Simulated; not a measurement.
# Se4Ti2Na2, r2SCAN: a self-consistent calculation at fixed positions

Program: an electronic-structure code (development build), plane waves with its own PAW datasets. The cell is a known structure type with other elements put in, then strained and with its atoms displaced. It was generated, and needn't be a real material.

## Input

Lengths are in Å, energies in eV and positions fractional. Keys for the starting density, mixing and convergence are left out.

```yaml
crystal:
  lattice:
    - [1.718053, 3.17602, 0.059348]
    - [-1.698423, 3.164686, 0.03239]
    - [0.119173, 0.234137, 15.471376]
  atoms:
    - { symbol: Se, position: [0.294384, 0.310383, 0.145076] }
    - { symbol: Se, position: [0.658245, 0.685652, 0.635174] }
    - { symbol: Se, position: [0.354802, 0.34786, 0.361498] }
    - { symbol: Se, position: [0.738376, 0.669693, 0.861841] }
    - { symbol: Ti, position: [0.976198, 0.033624, 0.252633] }
    - { symbol: Ti, position: [0.989608, 0.035775, 0.749932] }
    - { symbol: Na, position: [0.978501, 0.040669, 0.99875] }
    - { symbol: Na, position: [0.967786, 0.016928, 0.501232] }
kpoints:
  mp_grid: { grid: [6, 6, 2], shift: [0.5, 0.5, 0.0] }
magnetization:
  spin_polarized: false
scf:
  occupations: { method: fermi_dirac }
  lower_state_search: "off"
hamiltonian:
  pseudopotentials: { kind: paw }
  xc: r2scan
basis:
  ecutwfc: 500
```

## Result

- Free energy: -29908.2549 eV per cell, -3738.5319 eV per atom (its zero depends on the PAW datasets)
- Energy extrapolated to zero smearing: -29908.1549 eV per cell
- Valence electrons: 106
- k-points at the start of the run: 36
- Spin: not polarised

Electrons near each atom are the smooth valence density's integral over a sphere (radii in Å: Se 1.40, Ti 1.40, Na 1.40). The spheres may overlap, only waves up to 11 Å⁻¹ are summed, and the values aren't ionic charges.

| Atom | Electrons |
|---|---|
| Se 1 | 15.16 |
| Se 2 | 15.13 |
| Se 3 | 15.17 |
| Se 4 | 15.15 |
| Ti 5 | 10.81 |
| Ti 6 | 10.70 |
| Na 7 | 8.27 |
| Na 8 | 8.29 |

Long-wave Fourier components of the smooth valence density, as its integral over the cell times exp(-iG·r), in electrons:

| h k l | d, Å | Re | Im |
|---|---|---|---|
| 0 0 1 | 15.465 | -0.94 | -0.50 |
| 0 0 2 | 7.732 | -15.7 | 0.53 |
| 0 0 3 | 5.155 | -0.71 | 2.74 |
| 0 0 4 | 3.866 | -15.5 | 0.45 |
| 1 1 0 | 3.169 | 0.47 | 0.34 |
| 1 1 1 | 3.123 | 20.6 | -4.29 |
| 0 0 5 | 3.093 | 2.54 | 1.64 |
| 1 1 -1 | 3.087 | -31.3 | 0.33 |
| 1 0 0 | 3.015 | 11.1 | 4.72 |
| 0 1 0 | 3.000 | 7.27 | -5.01 |
| 1 0 1 | 2.975 | -23.5 | 2.23 |
| 1 1 2 | 2.963 | -3.03 | 2.58 |
| 0 1 1 | 2.945 | -28.5 | -1.04 |
| 0 1 -1 | 2.945 | 29.9 | -2.67 |

This state isn't known to be the ground state.
